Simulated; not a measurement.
# Ag2Tl6Rb2, r2SCAN: a self-consistent calculation at fixed positions

Program: an electronic-structure code (development build), plane waves with its own PAW datasets. The cell is a known structure type with other elements put in, at an estimated volume. It was generated, and needn't be a real material.

## Input

Lengths are in Å, energies in eV and positions fractional. Keys for the starting density, mixing and convergence are left out.

```yaml
crystal:
  lattice:
    - [-3.711217, 3.711217, 4.944384]
    - [3.711217, -3.711217, 4.944384]
    - [3.711217, 3.711217, -4.944384]
  atoms:
    - { symbol: Ag, position: [0.5, 0.0, 0.5] }
    - { symbol: Ag, position: [0.0, 0.5, 0.5] }
    - { symbol: Tl, position: [0.75, 0.25, 0.5] }
    - { symbol: Tl, position: [0.25, 0.75, 0.5] }
    - { symbol: Rb, position: [0.25, 0.25, 0.0] }
    - { symbol: Rb, position: [0.75, 0.75, 0.0] }
    - { symbol: Tl, position: [0.73, 0.23, 0.96] }
    - { symbol: Tl, position: [0.23, 0.27, 0.5] }
    - { symbol: Tl, position: [0.27, 0.77, 0.04] }
    - { symbol: Tl, position: [0.77, 0.73, 0.5] }
kpoints:
  mp_grid: { grid: [3, 3, 4], shift: [0.5, 0.5, 0.5] }
magnetization:
  spin_polarized: false
scf:
  occupations: { method: methfessel_paxton, width: 0.0709 }
  lower_state_search: "off"
hamiltonian:
  pseudopotentials: { kind: paw }
  xc: r2scan
basis:
  ecutwfc: 500
```

## Result

- Free energy: -90510.5544 eV per cell, -9051.0554 eV per atom (its zero depends on the PAW datasets)
- Energy extrapolated to zero smearing: -90510.5545 eV per cell
- Valence electrons: 134
- k-points at the start of the run: 12
- Spin: not polarised

Electrons near each atom are the smooth valence density's integral over a sphere (radii in Å: Ag 1.40, Tl 1.40, Rb 1.40). The spheres may overlap, only waves up to 11 Å⁻¹ are summed, and the values aren't ionic charges.

| Atom | Electrons |
|---|---|
| Ag 1 | 18.72 |
| Ag 2 | 18.72 |
| Tl 3 | 11.50 |
| Tl 4 | 11.50 |
| Rb 5 | 7.51 |
| Rb 6 | 7.51 |
| Tl 7 | 11.44 |
| Tl 8 | 11.44 |
| Tl 9 | 11.44 |
| Tl 10 | 11.44 |

Long-wave Fourier components of the smooth valence density, as its integral over the cell times exp(-iG·r), in electrons:

| h k l | d, Å | Re | Im |
|---|---|---|---|
| 0 0 1 | 5.248 | -40.8 | 0.00 |
| 1 -1 0 | 5.248 | -40.9 | 0.00 |
| 1 1 -1 | 4.944 | 39.7 | 0.00 |
| 1 -1 1 | 3.711 | 23.5 | 0.00 |
| 1 -1 -1 | 3.711 | 23.5 | 0.00 |
| 0 2 -1 | 3.599 | -22.5 | 0.00 |
| 1 1 0 | 3.599 | -22.6 | 0.00 |
| 1 1 -2 | 3.599 | -22.6 | 0.00 |
| 2 0 -1 | 3.599 | -22.5 | 0.00 |
| 0 1 1 | 3.147 | 7.14 | 0.00 |
| 0 1 -2 | 3.147 | -7.13 | 0.00 |
| 1 0 1 | 3.147 | -7.14 | 0.00 |
| 1 0 -2 | 3.147 | 7.13 | 0.00 |
| 1 -2 0 | 3.147 | -7.13 | 0.00 |

This state isn't known to be the ground state.
